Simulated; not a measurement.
# As4Ge2Br2, PBE: a self-consistent calculation at fixed positions

Program: an electronic-structure code (development build), plane waves with its own PAW datasets. The cell is a known structure type with other elements put in, at an estimated volume. It was generated, and needn't be a real material.

## Input

Lengths are in Å, energies in eV and positions fractional. Keys for the starting density, mixing and convergence are left out.

```yaml
crystal:
  lattice:
    - [0.0, 6.139146, 0.0]
    - [6.139146, 0.0, 0.0]
    - [3.069573, 3.069573, -6.036286]
  atoms:
    - { symbol: As, position: [0.375, 0.389, 0.75] }
    - { symbol: As, position: [0.611, 0.125, 0.25] }
    - { symbol: As, position: [0.875, 0.861, 0.75] }
    - { symbol: As, position: [0.139, 0.625, 0.25] }
    - { symbol: Ge, position: [0.5, 0.5, 0.0] }
    - { symbol: Ge, position: [0.25, 0.75, 0.5] }
    - { symbol: Br, position: [0.0, 0.0, 0.0] }
    - { symbol: Br, position: [0.75, 0.25, 0.5] }
kpoints:
  mp_grid: { grid: [4, 4, 3], shift: [0.0, 0.0, 0.5] }
magnetization:
  spin_polarized: false
scf:
  occupations: { method: fermi_dirac, width: 0.0111 }
  lower_state_search: "off"
hamiltonian:
  pseudopotentials: { kind: paw }
  xc: pbe
basis:
  ecutwfc: 420
```

## Result

- Free energy: -33577.1027 eV per cell, -4197.1378 eV per atom (its zero depends on the PAW datasets)
- Energy extrapolated to zero smearing: -33577.1019 eV per cell
- Valence electrons: 102
- k-points at the start of the run: 17
- Spin: not polarised

Electrons near each atom are the smooth valence density's integral over a sphere (radii in Å: As 1.40, Ge 1.40, Br 1.40). The spheres may overlap, only waves up to 11 Å⁻¹ are summed, and the values aren't ionic charges.

| Atom | Electrons |
|---|---|
| As 1 | 13.84 |
| As 2 | 13.84 |
| As 3 | 13.84 |
| As 4 | 13.84 |
| Ge 5 | 12.81 |
| Ge 6 | 12.81 |
| Br 7 | 6.06 |
| Br 8 | 6.06 |

Long-wave Fourier components of the smooth valence density, as its integral over the cell times exp(-iG·r), in electrons:

| h k l | d, Å | Re | Im |
|---|---|---|---|
| 0 1 0 | 5.472 | -8.55 | 8.55 |
| 0 1 1 | 5.472 | -8.55 | -8.55 |
| 1 0 0 | 5.472 | -8.55 | -8.55 |
| 1 0 1 | 5.472 | -8.55 | 8.55 |
| 1 1 0 | 3.524 | 28.2 | 43.8 |
| 1 1 2 | 3.524 | 28.2 | -43.8 |
| 1 -1 1 | 3.524 | 28.2 | 43.8 |
| 1 -1 -1 | 3.524 | 28.2 | -43.8 |
| 0 1 2 | 3.366 | -5.55 | 5.55 |
| 0 1 -1 | 3.366 | -5.54 | -5.55 |
| 1 0 2 | 3.366 | -5.55 | -5.55 |
| 1 0 -1 | 3.366 | -5.55 | 5.54 |
| 0 2 1 | 3.070 | -14.9 | -0.01 |
| 2 0 1 | 3.070 | -14.9 | -0.01 |

This state isn't known to be the ground state.
